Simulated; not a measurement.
# In4Ni2S8, r2SCAN: a self-consistent calculation at fixed positions

Program: an electronic-structure code (development build), plane waves with its own PAW datasets. The cell is strained, with displaced atoms. It was generated, and needn't be a real material.

## Input

Lengths are in Å, energies in eV and positions fractional. Keys for the starting density, mixing and convergence are left out.

```yaml
crystal:
  lattice:
    - [0.116081, 5.235587, 5.173945]
    - [5.253408, 0.008554, 5.281473]
    - [5.34291, 5.432616, -0.080948]
  atoms:
    - { symbol: In, position: [0.635984, 0.626438, 0.602102] }
    - { symbol: In, position: [0.119547, 0.632427, 0.611593] }
    - { symbol: In, position: [0.61535, 0.621739, 0.145139] }
    - { symbol: In, position: [0.597339, 0.131568, 0.635694] }
    - { symbol: Ni, position: [0.009022, 0.014855, 0.969442] }
    - { symbol: Ni, position: [0.218417, 0.27067, 0.264398] }
    - { symbol: S, position: [0.393928, 0.380944, 0.380251] }
    - { symbol: S, position: [0.39767, 0.883652, 0.859548] }
    - { symbol: S, position: [0.402365, 0.379295, 0.851637] }
    - { symbol: S, position: [0.86321, 0.40535, 0.863947] }
    - { symbol: S, position: [0.849262, 0.366901, 0.39839] }
    - { symbol: S, position: [0.864122, 0.868482, 0.859339] }
    - { symbol: S, position: [0.414677, 0.82563, 0.381084] }
    - { symbol: S, position: [0.852382, 0.874095, 0.409472] }
kpoints:
  mp_grid: { grid: [3, 3, 3], shift: [0.5, 0.5, 0.0] }
magnetization:
  spin_polarized: false
scf:
  occupations: { method: fermi_dirac }
  lower_state_search: "off"
hamiltonian:
  pseudopotentials: { kind: paw }
  xc: r2scan
basis:
  ecutwfc: 500
```

## Result

- Free energy: -41389.1538 eV per cell, -2956.3681 eV per atom (its zero depends on the PAW datasets)
- Energy extrapolated to zero smearing: -41388.9113 eV per cell
- Valence electrons: 136
- k-points at the start of the run: 14
- Spin: not polarised

Electrons near each atom are the smooth valence density's integral over a sphere (radii in Å: In 1.40, Ni 1.38, S 1.32). The spheres may overlap, only waves up to 11 Å⁻¹ are summed, and the values aren't ionic charges.

| Atom | Electrons |
|---|---|
| In 1 | 11.65 |
| In 2 | 11.51 |
| In 3 | 11.59 |
| In 4 | 11.68 |
| Ni 5 | 17.20 |
| Ni 6 | 17.22 |
| S 7 | 5.48 |
| S 8 | 5.43 |
| S 9 | 5.37 |
| S 10 | 5.37 |
| S 11 | 5.51 |
| S 12 | 5.37 |
| S 13 | 5.53 |
| S 14 | 5.42 |

Long-wave Fourier components of the smooth valence density, as its integral over the cell times exp(-iG·r), in electrons:

| h k l | d, Å | Re | Im |
|---|---|---|---|
| 0 0 1 | 6.235 | -5.93 | 3.02 |
| 1 1 1 | 6.111 | -0.70 | -0.69 |
| 0 1 0 | 6.097 | -3.09 | -0.84 |
| 1 0 0 | 5.934 | -0.30 | 1.16 |
| 1 0 1 | 5.324 | 1.28 | 0.05 |
| 1 1 0 | 5.266 | -1.11 | -3.49 |
| 0 1 1 | 5.237 | 4.55 | 5.31 |
| 0 1 -1 | 3.813 | 29.3 | -9.45 |
| 1 1 2 | 3.809 | 29.8 | 2.95 |
| 1 2 1 | 3.725 | 29.7 | -4.78 |
| 1 0 -1 | 3.702 | 28.6 | -1.91 |
| 2 1 1 | 3.679 | 29.2 | 2.62 |
| 1 -1 0 | 3.663 | 29.4 | 3.20 |
| 1 0 2 | 3.268 | 24.4 | 28.2 |

This state isn't known to be the ground state.
